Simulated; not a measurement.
# S2SmK, a composed functional: a self-consistent calculation at fixed positions

Program: an electronic-structure code (development build), plane waves with its own PAW datasets. The cell is a known structure type with other elements put in, at an estimated volume. It was generated, and needn't be a real material.

## Input

Lengths are in Å, energies in eV and positions fractional. Keys for the starting density, mixing and convergence are left out.

```yaml
crystal:
  lattice:
    - [4.254365, 0.0, 0.0]
    - [-2.127182, 3.684393, 0.0]
    - [-2.127182, 1.228131, 7.291272]
  atoms:
    - { symbol: S, position: [0.23718, 0.76282, 0.71154] }
    - { symbol: S, position: [0.76282, 0.23718, 0.28846] }
    - { symbol: Sm, position: [0.5, 0.5, 0.5] }
    - { symbol: K, position: [0.0, 0.0, 0.0] }
kpoints:
  mp_grid: { grid: [5, 5, 3], shift: [0.5, 0.5, 0.5] }
magnetization:
  spin_polarized: false
scf:
  occupations: { method: fermi_dirac }
hamiltonian:
  pseudopotentials: { kind: paw }
  xc: { exchange: r2scan, correlation: pbe }
basis:
  ecutwfc: 500
```

## Result

- Free energy: -11614.7718 eV per cell, -2903.6929 eV per atom (its zero depends on the PAW datasets)
- Energy extrapolated to zero smearing: -11614.6611 eV per cell
- Valence electrons: 37
- k-points at the start of the run: 38 (the crystal's symmetry wasn't imposed)
- Spin: not polarised

Electrons near each atom are the smooth valence density's integral over a sphere (radii in Å: S 1.32, Sm 1.40, K 1.40). The spheres may overlap, only waves up to 11 Å⁻¹ are summed, and the values aren't ionic charges.

| Atom | Electrons |
|---|---|
| S 1 | 5.35 |
| S 2 | 5.35 |
| Sm 3 | 13.49 |
| K 4 | 7.84 |

Long-wave Fourier components of the smooth valence density, as its integral over the cell times exp(-iG·r), in electrons:

| h k l | d, Å | Re | Im |
|---|---|---|---|
| 0 0 1 | 7.291 | -8.63 | 0.00 |
| 0 0 2 | 3.646 | 9.67 | 0.00 |
| 0 1 0 | 3.633 | -3.59 | 0.00 |
| 1 0 0 | 3.633 | -3.59 | 0.00 |
| 1 -1 -1 | 3.633 | -3.59 | 0.00 |
| 0 1 1 | 3.492 | 8.76 | 0.00 |
| 1 0 -1 | 3.492 | 8.79 | 0.00 |
| 1 -1 0 | 3.492 | 8.79 | 0.00 |
| 0 1 -1 | 3.056 | 19.2 | 0.00 |
| 1 0 1 | 3.056 | 19.2 | 0.00 |
| 1 -1 -2 | 3.056 | 19.2 | 0.00 |
| 0 1 2 | 2.818 | -1.44 | 0.00 |
| 1 0 -2 | 2.818 | -1.45 | 0.00 |
| 1 -1 1 | 2.818 | -1.45 | 0.00 |

This state isn't known to be the ground state.
